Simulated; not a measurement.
# Cu2Sb2S4, PBEsol: a self-consistent calculation at fixed positions

Program: an electronic-structure code (development build), plane waves with its own PAW datasets. The cell is a known structure type with other elements put in, at an estimated volume. It was generated, and needn't be a real material.

## Input

Lengths are in Å, energies in eV and positions fractional. Keys for the starting density, mixing and convergence are left out.

```yaml
crystal:
  lattice:
    - [0.0, 5.60124025, 0.0]
    - [5.60124025, 0.0, 0.0]
    - [2.80062063, 2.80062063, -5.63876504]
  atoms:
    - { symbol: Cu, position: [0.0, 0.0, 0.0] }
    - { symbol: Cu, position: [0.75, 0.25, 0.5] }
    - { symbol: Sb, position: [0.5, 0.5, 0.0] }
    - { symbol: Sb, position: [0.25, 0.75, 0.5] }
    - { symbol: S, position: [0.375, 0.339, 0.75] }
    - { symbol: S, position: [0.661, 0.125, 0.25] }
    - { symbol: S, position: [0.875, 0.911, 0.75] }
    - { symbol: S, position: [0.089, 0.625, 0.25] }
kpoints:
  mp_grid: { grid: [4, 4, 3], shift: [0.5, 0.5, 0.0] }
magnetization:
  spin_polarized: false
scf:
  occupations: { method: fermi_dirac, width: 0.0396 }
  lower_state_search: "off"
hamiltonian:
  pseudopotentials: { kind: paw }
  xc: pbesol
basis:
  ecutwfc: 420
```

## Result

- Free energy: -29533.5251 eV per cell, -3691.6906 eV per atom (its zero depends on the PAW datasets)
- Energy extrapolated to zero smearing: -29533.5247 eV per cell
- Valence electrons: 92
- k-points at the start of the run: 16
- Spin: not polarised

Electrons near each atom are the smooth valence density's integral over a sphere (radii in Å: Cu 1.40, Sb 1.40, S 1.32). The spheres may overlap, only waves up to 11 Å⁻¹ are summed, and the values aren't ionic charges.

| Atom | Electrons |
|---|---|
| Cu 1 | 18.66 |
| Cu 2 | 18.66 |
| Sb 3 | 13.02 |
| Sb 4 | 13.02 |
| S 5 | 5.41 |
| S 6 | 5.41 |
| S 7 | 5.41 |
| S 8 | 5.41 |

Long-wave Fourier components of the smooth valence density, as the integral over the cell of the density times exp(-iG·r), in electrons:

| h k l | d, Å | Re | Im |
|---|---|---|---|
| 0 1 0 | 5.017 | 6.60 | -6.60 |
| 1 0 0 | 5.017 | 6.60 | 6.60 |
| 0 1 1 | 5.017 | 6.60 | 6.60 |
| 1 0 1 | 5.017 | 6.60 | -6.60 |
| 1 1 0 | 3.241 | 48.7 | 11.6 |
| 1 1 2 | 3.241 | 48.7 | -11.6 |
| 1 -1 -1 | 3.241 | 48.7 | -11.6 |
| 1 -1 1 | 3.241 | 48.7 | 11.6 |
| 0 1 2 | 3.121 | 4.85 | -4.85 |
| 0 1 -1 | 3.121 | 4.85 | 4.85 |
| 1 0 -1 | 3.121 | 4.85 | -4.85 |
| 1 0 2 | 3.121 | 4.85 | 4.85 |
| 0 0 2 | 2.819 | 35.8 | 0.00 |
| 0 2 1 | 2.801 | 36.1 | 0.00 |

This state isn't known to be the ground state.
